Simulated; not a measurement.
# In2Tm2Ti2, r2SCAN: a self-consistent calculation at fixed positions

Program: an electronic-structure code (development build), plane waves with its own PAW datasets. The cell is a known structure type with other elements put in, then strained and with its atoms displaced. It was generated, and needn't be a real material.

## Input

Lengths are in Å, energies in eV and positions fractional. Keys for the starting density, mixing and convergence are left out.

```yaml
crystal:
  lattice:
    - [4.147515, 0.007758, -0.00704]
    - [0.007758, 4.165205, 0.012265]
    - [-0.013251, 0.023086, 7.776632]
  atoms:
    - { symbol: In, position: [0.203384, 0.257875, 0.271284] }
    - { symbol: In, position: [0.796717, 0.789939, 0.728767] }
    - { symbol: Tm, position: [0.229862, 0.313619, 0.615021] }
    - { symbol: Tm, position: [0.735071, 0.738572, 0.27453] }
    - { symbol: Ti, position: [0.811213, 0.197372, 0.002547] }
    - { symbol: Ti, position: [0.227499, 0.742956, 0.013148] }
kpoints:
  mp_grid: { grid: [4, 4, 3], shift: [0.5, 0.0, 0.5] }
magnetization:
  spin_polarized: false
scf:
  occupations: { method: fermi_dirac, width: 0.0362 }
  lower_state_search: standard
hamiltonian:
  pseudopotentials: { kind: paw }
  xc: r2scan
basis:
  ecutwfc: 500
```

## Result

- Free energy: -42074.9867 eV per cell, -7012.4978 eV per atom (its zero depends on the PAW datasets)
- Energy extrapolated to zero smearing: -42074.9177 eV per cell
- Valence electrons: 96
- k-points at the start of the run: 24
- Spin: not polarised

Electrons near each atom are the smooth valence density's integral over a sphere (radii in Å: In 1.40, Tm 1.40, Ti 1.40). The spheres may overlap, only waves up to 11 Å⁻¹ are summed, and the values aren't ionic charges.

| Atom | Electrons |
|---|---|
| In 1 | 11.96 |
| In 2 | 11.69 |
| Tm 3 | 20.93 |
| Tm 4 | 21.09 |
| Ti 5 | 10.91 |
| Ti 6 | 10.88 |

Long-wave Fourier components of the smooth valence density, as its integral over the cell times exp(-iG·r), in electrons:

| h k l | d, Å | Re | Im |
|---|---|---|---|
| 0 0 1 | 7.777 | -0.53 | -8.12 |
| 0 1 0 | 4.165 | -3.99 | 1.63 |
| 1 0 0 | 4.147 | 10.9 | -0.45 |
| 0 0 2 | 3.888 | -15.5 | -14.1 |
| 0 1 1 | 3.681 | 18.6 | 9.28 |
| 1 0 -1 | 3.665 | -8.89 | 6.93 |
| 0 1 -1 | 3.663 | -3.67 | 10.5 |
| 1 0 1 | 3.654 | 13.5 | 12.8 |
| 1 1 0 | 2.945 | -29.9 | 4.69 |
| 1 -1 0 | 2.933 | 31.0 | 14.3 |
| 0 1 2 | 2.851 | -12.9 | -10.7 |
| 1 0 -2 | 2.841 | 18.0 | -14.0 |
| 0 1 -2 | 2.834 | 14.7 | -20.7 |
| 1 0 2 | 2.832 | -15.6 | -19.3 |

This state isn't known to be the ground state.
